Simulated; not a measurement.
# Sn8O16, PBE +U: a self-consistent calculation at fixed positions

Program: an electronic-structure code (development build), plane waves with its own PAW datasets. The cell is a crystal's, with a point defect. It was generated, and needn't be a real material.

## Input

Lengths are in Å, energies in eV and positions fractional. Keys for the starting density, mixing and convergence are left out.

```yaml
crystal:
  lattice:
    - [4.71623065, 4.71623065, 0.0]
    - [-4.71623065, 4.71623065, 0.0]
    - [0.0, 0.0, 6.22542446]
  atoms:
    - { symbol: Sn, position: [0.0, 0.012401861, 0.0158187] }
    - { symbol: Sn, position: [0.0, 0.012401861, 0.4841813] }
    - { symbol: Sn, position: [0.5, 0.5, 0.0] }
    - { symbol: Sn, position: [0.5, 0.5, 0.5] }
    - { symbol: Sn, position: [0.5, 0.0, 0.25] }
    - { symbol: Sn, position: [0.5, 0.0, 0.75] }
    - { symbol: Sn, position: [0.0, 0.5, 0.25] }
    - { symbol: Sn, position: [0.0, 0.480717686, 0.75] }
    - { symbol: O, position: [0.304, 0.0, 0.0] }
    - { symbol: O, position: [0.304, 0.0, 0.5] }
    - { symbol: O, position: [0.804, 0.5, 0.0] }
    - { symbol: O, position: [0.804, 0.5, 0.5] }
    - { symbol: O, position: [0.696, 0.0, 0.0] }
    - { symbol: O, position: [0.696, 0.0, 0.5] }
    - { symbol: O, position: [0.196, 0.5, 0.0] }
    - { symbol: O, position: [0.196, 0.5, 0.5] }
    - { symbol: O, position: [0.5, 0.696, 0.25] }
    - { symbol: O, position: [0.5, 0.696, 0.75] }
    - { symbol: O, position: [0.0, 0.196, 0.25] }
    - { symbol: O, position: [0.0, 0.196, 0.75] }
    - { symbol: O, position: [0.5, 0.304, 0.25] }
    - { symbol: O, position: [0.5, 0.304, 0.75] }
    - { symbol: O, position: [0.0, 0.804, 0.25] }
    - { symbol: O, position: [0.0, 0.804, 0.75], spin: 1.0 }
kpoints:
  mp_grid: { grid: [3, 3, 3], shift: [0.5, 0.5, 0.5] }
magnetization:
  spin_polarized: true
scf:
  occupations: { method: fermi_dirac }
hamiltonian:
  pseudopotentials: { kind: paw }
  xc: pbe
  hubbard:
    projectors: all-electron-ortho-atomic
    sites: [{ species: O, l: p, u_eff: 8.09 }]
basis:
  ecutwfc: 420
total_charge: 1
```

## Result

- Free energy: -57234.9404 eV per cell, -2384.7892 eV per atom (its zero depends on the PAW datasets)
- Energy extrapolated to zero smearing: -57234.9404 eV per cell
- Valence electrons: 207
- k-points at the start of the run: 8
- Spin: collinear

Electrons near each atom are the smooth valence density's integral over a sphere (radii in Å: Sn 1.40, O 0.95). The spheres may overlap, only waves up to 11 Å⁻¹ are summed, and the values aren't ionic charges. The spin moments are the program's own, from other spheres that don't overlap.

| Atom | Electrons | Spin moment, μB |
|---|---|---|
| Sn 1 | 12.81 | 0.00 |
| Sn 2 | 12.81 | 0.00 |
| Sn 3 | 12.73 | 0.00 |
| Sn 4 | 12.73 | 0.00 |
| Sn 5 | 12.73 | 0.00 |
| Sn 6 | 12.73 | 0.00 |
| Sn 7 | 12.73 | 0.00 |
| Sn 8 | 12.81 | 0.00 |
| O 9 | 5.90 | 0.01 |
| O 10 | 5.90 | 0.01 |
| O 11 | 5.90 | 0.00 |
| O 12 | 5.90 | 0.00 |
| O 13 | 5.90 | 0.01 |
| O 14 | 5.90 | 0.01 |
| O 15 | 5.90 | 0.00 |
| O 16 | 5.90 | 0.00 |
| O 17 | 5.90 | 0.00 |
| O 18 | 5.91 | 0.00 |
| O 19 | 6.02 | 0.00 |
| O 20 | 5.94 | 0.00 |
| O 21 | 5.90 | 0.00 |
| O 22 | 5.91 | 0.00 |
| O 23 | 5.91 | 0.00 |
| O 24 | 5.53 | 0.86 |

Long-wave Fourier components of the smooth valence density, as its integral over the cell times exp(-iG·r), in electrons:

| h k l | d, Å | Re | Im |
|---|---|---|---|
| 0 1 0 | 6.670 | -0.13 | -3.45 |
| 1 0 0 | 6.670 | -0.34 | 0.00 |
| 0 0 1 | 6.225 | 0.00 | -2.56 |
| 1 1 0 | 4.716 | -0.09 | -3.11 |
| 1 -1 0 | 4.716 | -0.09 | 3.11 |
| 0 1 1 | 4.551 | 1.43 | -2.08 |
| 0 1 -1 | 4.551 | -1.43 | 2.08 |
| 1 0 1 | 4.551 | 0.00 | -2.32 |
| 1 0 -1 | 4.551 | 0.00 | 2.32 |
| 1 1 1 | 3.759 | 1.27 | -1.89 |
| 1 1 -1 | 3.759 | -1.27 | 1.89 |
| 1 -1 1 | 3.759 | -1.27 | -1.89 |
| 1 -1 -1 | 3.759 | 1.27 | 1.89 |
| 0 2 0 | 3.335 | 77.3 | -0.83 |

This state isn't known to be the ground state.
